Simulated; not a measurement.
# Br4Se4, PBE: a self-consistent calculation at fixed positions

Program: an electronic-structure code (development build), plane waves with its own PAW datasets. The cell is strained, with displaced atoms. It was generated, and needn't be a real material.

## Input

Lengths are in Å, energies in eV and positions fractional. Keys for the starting density, mixing and convergence are left out.

```yaml
crystal:
  lattice:
    - [-14.456785, 0.043495, 0.060136]
    - [-0.000922, -3.390371, 2.677321]
    - [-0.021771, 3.414914, 2.708498]
  atoms:
    - { symbol: Br, position: [0.827808, 0.000588, 0.101325] }
    - { symbol: Br, position: [0.176633, 0.99565, 0.917091] }
    - { symbol: Br, position: [0.672584, 0.351032, 0.596696] }
    - { symbol: Br, position: [0.350043, 0.542762, 0.485558] }
    - { symbol: Se, position: [0.924463, 0.135753, 0.446045] }
    - { symbol: Se, position: [0.037151, 0.397923, 0.179731] }
    - { symbol: Se, position: [0.545681, 0.705558, 0.935358] }
    - { symbol: Se, position: [0.452227, 0.930107, 0.587205] }
kpoints:
  mp_grid: { grid: [2, 4, 4], shift: [0.5, 0.0, 0.0] }
magnetization:
  spin_polarized: false
scf:
  occupations: { method: fermi_dirac, width: 0.0174 }
  lower_state_search: "off"
hamiltonian:
  pseudopotentials: { kind: paw }
  xc: pbe
basis:
  ecutwfc: 420
```

## Result

- Free energy: -33007.6130 eV per cell, -4125.9516 eV per atom (its zero depends on the PAW datasets)
- Energy extrapolated to zero smearing: -33007.6130 eV per cell
- Valence electrons: 92
- k-points at the start of the run: 16
- Spin: not polarised

Electrons near each atom are the smooth valence density's integral over a sphere (radii in Å: Br 1.40, Se 1.40). The spheres may overlap, only waves up to 11 Å⁻¹ are summed, and the values aren't ionic charges.

| Atom | Electrons |
|---|---|
| Br 1 | 6.36 |
| Br 2 | 5.89 |
| Br 3 | 5.95 |
| Br 4 | 6.14 |
| Se 5 | 15.23 |
| Se 6 | 14.70 |
| Se 7 | 14.78 |
| Se 8 | 15.02 |

Long-wave Fourier components of the smooth valence density, as its integral over the cell times exp(-iG·r), in electrons:

| h k l | d, Å | Re | Im |
|---|---|---|---|
| 1 0 0 | 14.456 | -1.74 | 3.73 |
| 2 0 0 | 7.228 | 34.0 | 6.33 |
| 3 0 0 | 4.819 | -4.99 | 2.66 |
| 0 0 1 | 4.242 | -6.31 | -2.33 |
| 0 1 0 | 4.204 | 8.00 | -1.87 |
| 1 0 1 | 4.082 | 2.57 | -27.3 |
| 1 0 -1 | 4.059 | -0.42 | 26.7 |
| 1 1 0 | 4.040 | 2.23 | -28.7 |
| 1 -1 0 | 4.034 | -7.41 | 34.1 |
| 2 0 1 | 3.675 | 0.88 | -28.1 |
| 2 0 -1 | 3.642 | -4.81 | -20.4 |
| 2 1 0 | 3.639 | 4.37 | 20.5 |
| 2 -1 0 | 3.630 | -3.96 | 13.4 |
| 4 0 0 | 3.614 | 5.65 | 3.59 |

This state isn't known to be the ground state.
